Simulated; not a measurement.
# NaHgCl3, LDA with spin-orbit coupling: a self-consistent calculation at fixed positions

Program: an electronic-structure code (development build), plane waves with its own PAW datasets. The cell is a known structure type with other elements put in, at an estimated volume. It was generated, and needn't be a real material.

## Input

Lengths are in Å, energies in eV and positions fractional. Keys for the starting density, mixing and convergence are left out.

```yaml
crystal:
  lattice:
    - [5.087011, 0.0, 0.0]
    - [0.0, 5.087011, 0.0]
    - [0.0, 0.0, 5.087011]
  atoms:
    - { symbol: Na, position: [0.0, 0.0, 0.0] }
    - { symbol: Hg, position: [0.5, 0.5, 0.5] }
    - { symbol: Cl, position: [0.0, 0.5, 0.5] }
    - { symbol: Cl, position: [0.5, 0.0, 0.5] }
    - { symbol: Cl, position: [0.5, 0.5, 0.0] }
kpoints:
  mp_grid: { grid: [4, 4, 4], shift: [0.0, 0.0, 0.0] }
magnetization:
  noncollinear: true
  spin_orbit: true
scf:
  occupations: { method: fermi_dirac }
hamiltonian:
  pseudopotentials: { kind: paw_fr }
  xc: lda
basis:
  ecutwfc: 420
```

## Result

- Free energy: -18164.6980 eV per cell, -3632.9396 eV per atom (its zero depends on the PAW datasets)
- Energy extrapolated to zero smearing: -18164.6924 eV per cell
- Valence electrons: 50
- k-points at the start of the run: 10
- Spin: spinor wavefunctions, with every site's spin moment under 0.01 μB

Electrons near each atom are the smooth valence density's integral over a sphere (radii in Å: Na 1.40, Hg 1.40, Cl 1.28). The spheres may overlap, only waves up to 11 Å⁻¹ are summed, and the values aren't ionic charges.

| Atom | Electrons |
|---|---|
| Na 1 | 8.03 |
| Hg 2 | 18.62 |
| Cl 3 | 6.20 |
| Cl 4 | 6.20 |
| Cl 5 | 6.20 |

Long-wave Fourier components of the smooth valence density, as its integral over the cell times exp(-iG·r), in electrons:

| h k l | d, Å | Re | Im |
|---|---|---|---|
| 0 0 1 | 5.087 | -14.5 | 0.00 |
| 0 1 0 | 5.087 | -14.5 | 0.00 |
| 1 0 0 | 5.087 | -14.5 | 0.00 |
| 0 1 1 | 3.597 | 16.7 | 0.00 |
| 0 1 -1 | 3.597 | 16.7 | 0.00 |
| 1 0 1 | 3.597 | 16.7 | 0.00 |
| 1 0 -1 | 3.597 | 16.7 | 0.00 |
| 1 1 0 | 3.597 | 16.7 | 0.00 |
| 1 -1 0 | 3.597 | 16.7 | 0.00 |
| 1 1 1 | 2.937 | 4.47 | 0.00 |
| 1 1 -1 | 2.937 | 4.47 | 0.00 |
| 1 -1 1 | 2.937 | 4.47 | 0.00 |
| 1 -1 -1 | 2.937 | 4.47 | 0.00 |
| 0 0 2 | 2.543 | 24.7 | 0.00 |

This state isn't known to be the ground state.
